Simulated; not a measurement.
# KAlS2O8, r2SCAN: a self-consistent calculation at fixed positions

Program: an electronic-structure code (development build), plane waves with its own PAW datasets. The cell is a crystal's, with a point defect. It was generated, and needn't be a real material.

## Input

Lengths are in Å, energies in eV and positions fractional. Keys for the starting density, mixing and convergence are left out.

```yaml
crystal:
  lattice:
    - [4.81297, 0.094402, -0.066872]
    - [-2.324731, 4.111026, 0.109963]
    - [-0.113111, 0.149466, 8.039926]
  atoms:
    - { symbol: K, position: [0.996752, 0.00469, 0.012986] }
    - { symbol: Al, position: [0.998169, 0.982123, 0.499329] }
    - { symbol: S, position: [0.346751, 0.688333, 0.215821] }
    - { symbol: O, position: [0.656274, 0.324257, 0.784831] }
    - { symbol: O, position: [0.328543, 0.670936, 0.028026] }
    - { symbol: O, position: [0.668711, 0.329595, 0.991873] }
    - { symbol: O, position: [0.331948, 0.343281, 0.314743] }
    - { symbol: O, position: [0.634545, 0.978603, 0.31248] }
    - { symbol: O, position: [0.003996, 0.668824, 0.321846] }
    - { symbol: O, position: [0.378788, 0.342599, 0.680719] }
    - { symbol: S, position: [0.001401, 0.667695, 0.674892] }
    - { symbol: O, position: [0.683921, 0.008312, 0.678237] }
kpoints:
  mp_grid: { grid: [4, 4, 3], shift: [0.5, 0.0, 0.5] }
magnetization:
  spin_polarized: false
scf:
  occupations: { method: fermi_dirac }
  lower_state_search: "off"
hamiltonian:
  pseudopotentials: { kind: paw }
  xc: r2scan
basis:
  ecutwfc: 500
```

## Result

- Free energy: -8424.9241 eV per cell, -702.0770 eV per atom (its zero depends on the PAW datasets)
- Energy extrapolated to zero smearing: -8424.8558 eV per cell
- Valence electrons: 72
- k-points at the start of the run: 24
- Spin: not polarised

Electrons near each atom are the smooth valence density's integral over a sphere (radii in Å: K 1.40, Al 1.40, S 1.32, O 0.95). The spheres may overlap, only waves up to 11 Å⁻¹ are summed, and the values aren't ionic charges.

| Atom | Electrons |
|---|---|
| K 1 | 7.88 |
| Al 2 | 2.23 |
| S 3 | 7.25 |
| O 4 | 5.43 |
| O 5 | 5.79 |
| O 6 | 5.35 |
| O 7 | 5.60 |
| O 8 | 5.71 |
| O 9 | 5.56 |
| O 10 | 5.41 |
| S 11 | 5.33 |
| O 12 | 5.36 |

Long-wave Fourier components of the smooth valence density, as the integral over the cell of the density times exp(-iG·r), in electrons:

| h k l | d, Å | Re | Im |
|---|---|---|---|
| 0 0 1 | 8.033 | 5.25 | -1.66 |
| 1 0 0 | 4.236 | -4.90 | 1.62 |
| 0 1 0 | 4.154 | -0.78 | -1.44 |
| 1 -1 0 | 4.091 | -1.98 | -0.80 |
| 0 0 2 | 4.017 | -9.24 | -1.01 |
| 1 0 -1 | 3.757 | 9.18 | 2.27 |
| 0 1 1 | 3.748 | 9.54 | -1.00 |
| 1 0 1 | 3.737 | -8.25 | -1.90 |
| 1 -1 -1 | 3.711 | -8.10 | -0.31 |
| 0 1 -1 | 3.634 | -9.56 | -0.36 |
| 1 -1 1 | 3.583 | 5.96 | 0.41 |
| 0 1 2 | 2.944 | 4.97 | 0.35 |
| 1 -1 -2 | 2.930 | -1.91 | 2.08 |
| 1 0 -2 | 2.924 | 9.05 | -2.00 |

This state isn't known to be the ground state.
